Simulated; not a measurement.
# I4Sm4, r2SCAN: a self-consistent calculation at fixed positions

Program: an electronic-structure code (development build), plane waves with its own PAW datasets. The cell is a slab in vacuum. It was generated, and needn't be a real material.

## Input

Lengths are in Å, energies in eV and positions fractional. Keys for the starting density, mixing and convergence are left out.

```yaml
crystal:
  lattice:
    - [7.158116, 0.0, 0.0]
    - [1.889643, 4.79896, 0.0]
    - [0.0, 0.0, 21.199129]
  atoms:
    - { symbol: I, position: [0.924653, 0.046738, 0.149886] }
    - { symbol: I, position: [0.257906, 0.934487, 0.345946] }
    - { symbol: I, position: [0.35652, 0.812602, 0.085197] }
    - { symbol: I, position: [0.62071, 0.747905, 0.312479] }
    - { symbol: Sm, position: [0.528043, 0.237206, 0.192702] }
    - { symbol: Sm, position: [0.865861, 0.052235, 0.414419] }
    - { symbol: Sm, position: [0.765049, 0.65755, 0.040631] }
    - { symbol: Sm, position: [0.03511, 0.519514, 0.258287] }
kpoints:
  mp_grid: { grid: [3, 4, 1], shift: [0.5, 0.0, 0.0] }
magnetization:
  spin_polarized: false
scf:
  occupations: { method: gaussian, width: 0.2715 }
  lower_state_search: standard
hamiltonian:
  pseudopotentials: { kind: paw }
  xc: r2scan
basis:
  ecutwfc: 500
```

## Result

- Free energy: -63124.6526 eV per cell, -7890.5816 eV per atom (its zero depends on the PAW datasets)
- Energy extrapolated to zero smearing: -63124.4135 eV per cell
- Valence electrons: 132
- k-points at the start of the run: 7
- Spin: not polarised

Electrons near each atom are the smooth valence density's integral over a sphere (radii in Å: I 1.40, Sm 1.40). The spheres may overlap, only waves up to 11 Å⁻¹ are summed, and the values aren't ionic charges.

| Atom | Electrons |
|---|---|
| I 1 | 15.19 |
| I 2 | 15.30 |
| I 3 | 15.16 |
| I 4 | 15.29 |
| Sm 5 | 13.77 |
| Sm 6 | 13.67 |
| Sm 7 | 13.70 |
| Sm 8 | 13.74 |

Long-wave Fourier components of the smooth valence density, as its integral over the cell times exp(-iG·r), in electrons:

| h k l | d, Å | Re | Im |
|---|---|---|---|
| 0 0 1 | 21.199 | 14.8 | -93.9 |
| 0 0 2 | 10.600 | -20.5 | -5.53 |
| 0 0 3 | 7.066 | 14.4 | -21.0 |
| 1 0 0 | 6.660 | 2.61 | 13.5 |
| 1 0 1 | 6.354 | -3.01 | 2.71 |
| 1 0 -1 | 6.354 | -12.2 | 4.92 |
| 1 0 2 | 5.639 | 3.86 | 11.9 |
| 1 0 -2 | 5.639 | -1.05 | 2.95 |
| 0 0 4 | 5.300 | -16.0 | -17.6 |
| 1 0 3 | 4.847 | -3.99 | -5.04 |
| 1 0 -3 | 4.847 | -10.8 | -1.68 |
| 1 1 0 | 4.820 | 5.22 | -15.8 |
| 0 1 0 | 4.799 | 24.2 | 23.2 |
| 1 1 1 | 4.700 | -10.4 | -6.07 |

This state isn't known to be the ground state.
